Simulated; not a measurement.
# W3Al6, PBE: a self-consistent calculation at fixed positions

Program: an electronic-structure code (development build), plane waves with its own PAW datasets. The cell is strained, with displaced atoms. It was generated, and needn't be a real material.

## Input

Lengths are in Å, energies in eV and positions fractional. Keys for the starting density, mixing and convergence are left out.

```yaml
crystal:
  lattice:
    - [4.802838, 0.000309, -0.00372]
    - [-2.401151, 4.166122, 0.007079]
    - [-0.005182, 0.008394, 6.685799]
  atoms:
    - { symbol: W, position: [0.52284, 0.521555, 0.195142] }
    - { symbol: W, position: [0.009288, 0.446214, 0.817739] }
    - { symbol: W, position: [0.551656, 0.038245, 0.511207] }
    - { symbol: Al, position: [0.901433, 0.181261, 0.177933] }
    - { symbol: Al, position: [0.645664, 0.794406, 0.805938] }
    - { symbol: Al, position: [0.88798, 0.728231, 0.503206] }
    - { symbol: Al, position: [0.202102, 0.874869, 0.152231] }
    - { symbol: Al, position: [0.2993, 0.137911, 0.865977] }
    - { symbol: Al, position: [0.140946, 0.296992, 0.503771] }
kpoints:
  mp_grid: { grid: [4, 4, 3], shift: [0.5, 0.0, 0.0] }
magnetization:
  spin_polarized: false
scf:
  occupations: { method: fermi_dirac, width: 0.0443 }
hamiltonian:
  pseudopotentials: { kind: paw }
  xc: pbe
basis:
  ecutwfc: 420
```

## Result

- Free energy: -34376.8004 eV per cell, -3819.6445 eV per atom (its zero depends on the PAW datasets)
- Energy extrapolated to zero smearing: -34376.7801 eV per cell
- Valence electrons: 60
- k-points at the start of the run: 24
- Spin: not polarised

Electrons near each atom are the smooth valence density's integral over a sphere (radii in Å: W 1.40, Al 1.40). The spheres may overlap, only waves up to 11 Å⁻¹ are summed, and the values aren't ionic charges.

| Atom | Electrons |
|---|---|
| W 1 | 12.49 |
| W 2 | 12.60 |
| W 3 | 12.57 |
| Al 4 | 2.63 |
| Al 5 | 2.60 |
| Al 6 | 2.68 |
| Al 7 | 2.58 |
| Al 8 | 2.65 |
| Al 9 | 2.91 |

Long-wave Fourier components of the smooth valence density, as its integral over the cell times exp(-iG·r), in electrons:

| h k l | d, Å | Re | Im |
|---|---|---|---|
| 0 0 1 | 6.686 | -2.97 | 0.51 |
| 0 1 0 | 4.166 | -7.36 | -4.33 |
| 1 0 0 | 4.161 | -7.08 | 3.08 |
| 1 -1 0 | 4.161 | -6.95 | 4.70 |
| 0 1 1 | 3.540 | -9.93 | 2.07 |
| 1 -1 -1 | 3.537 | 10.6 | 14.9 |
| 1 0 -1 | 3.533 | 6.51 | -17.0 |
| 1 0 1 | 3.533 | 8.81 | 10.6 |
| 0 1 -1 | 3.532 | -16.6 | 0.06 |
| 1 -1 1 | 3.529 | 4.24 | -14.5 |
| 0 0 2 | 3.343 | -3.53 | -0.35 |
| 0 1 2 | 2.611 | 16.1 | -2.20 |
| 1 -1 -2 | 2.609 | -5.14 | 5.60 |
| 1 0 -2 | 2.606 | -5.88 | -7.48 |

This state isn't known to be the ground state.
